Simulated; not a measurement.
# CuLa2Sb3, r2SCAN: a self-consistent calculation at fixed positions

Program: an electronic-structure code (development build), plane waves with its own PAW datasets. The cell is a known structure type with other elements put in, at an estimated volume. It was generated, and needn't be a real material.

## Input

Lengths are in Å, energies in eV and positions fractional. Keys for the starting density, mixing and convergence are left out.

```yaml
crystal:
  lattice:
    - [4.251745, 0.0, 0.0]
    - [0.0, 4.251745, 0.0]
    - [0.0, 0.0, 9.384288]
  atoms:
    - { symbol: Cu, position: [0.0, 0.0, 0.0] }
    - { symbol: La, position: [0.0, 0.5, 0.7365] }
    - { symbol: La, position: [0.5, 0.0, 0.2635] }
    - { symbol: Sb, position: [0.5, 0.5, 0.0] }
    - { symbol: Sb, position: [0.0, 0.5, 0.3835] }
    - { symbol: Sb, position: [0.5, 0.0, 0.6165] }
kpoints:
  mp_grid: { grid: [4, 4, 2], shift: [0.0, 0.0, 0.5] }
magnetization:
  spin_polarized: false
scf:
  occupations: { method: fermi_dirac }
  lower_state_search: "off"
hamiltonian:
  pseudopotentials: { kind: paw }
  xc: r2scan
basis:
  ecutwfc: 500
```

## Result

- Free energy: -38661.5398 eV per cell, -6443.5900 eV per atom (its zero depends on the PAW datasets)
- Energy extrapolated to zero smearing: -38661.4481 eV per cell
- Valence electrons: 86
- k-points at the start of the run: 6
- Spin: not polarised

Electrons near each atom are the smooth valence density's integral over a sphere (radii in Å: Cu 1.40, La 1.40, Sb 1.40). The spheres may overlap, only waves up to 11 Å⁻¹ are summed, and the values aren't ionic charges.

| Atom | Electrons |
|---|---|
| Cu 1 | 18.25 |
| La 2 | 8.25 |
| La 3 | 8.25 |
| Sb 4 | 13.14 |
| Sb 5 | 13.18 |
| Sb 6 | 13.18 |

Long-wave Fourier components of the smooth valence density, as its integral over the cell times exp(-iG·r), in electrons:

| h k l | d, Å | Re | Im |
|---|---|---|---|
| 0 0 1 | 9.384 | 9.85 | 0.00 |
| 0 0 2 | 4.692 | 17.5 | 0.00 |
| 0 1 0 | 4.252 | 5.10 | 0.00 |
| 1 0 0 | 4.252 | 5.10 | 0.00 |
| 0 1 1 | 3.873 | 5.29 | 3.01 |
| 0 1 -1 | 3.873 | 5.29 | -3.01 |
| 1 0 1 | 3.873 | 5.29 | -3.01 |
| 1 0 -1 | 3.873 | 5.29 | 3.01 |
| 0 1 2 | 3.151 | 5.70 | -16.9 |
| 0 1 -2 | 3.151 | 5.70 | 16.9 |
| 1 0 2 | 3.151 | 5.70 | 16.9 |
| 1 0 -2 | 3.151 | 5.70 | -16.9 |
| 0 0 3 | 3.128 | 37.1 | 0.00 |
| 1 1 0 | 3.006 | -2.24 | 0.00 |

This state isn't known to be the ground state.
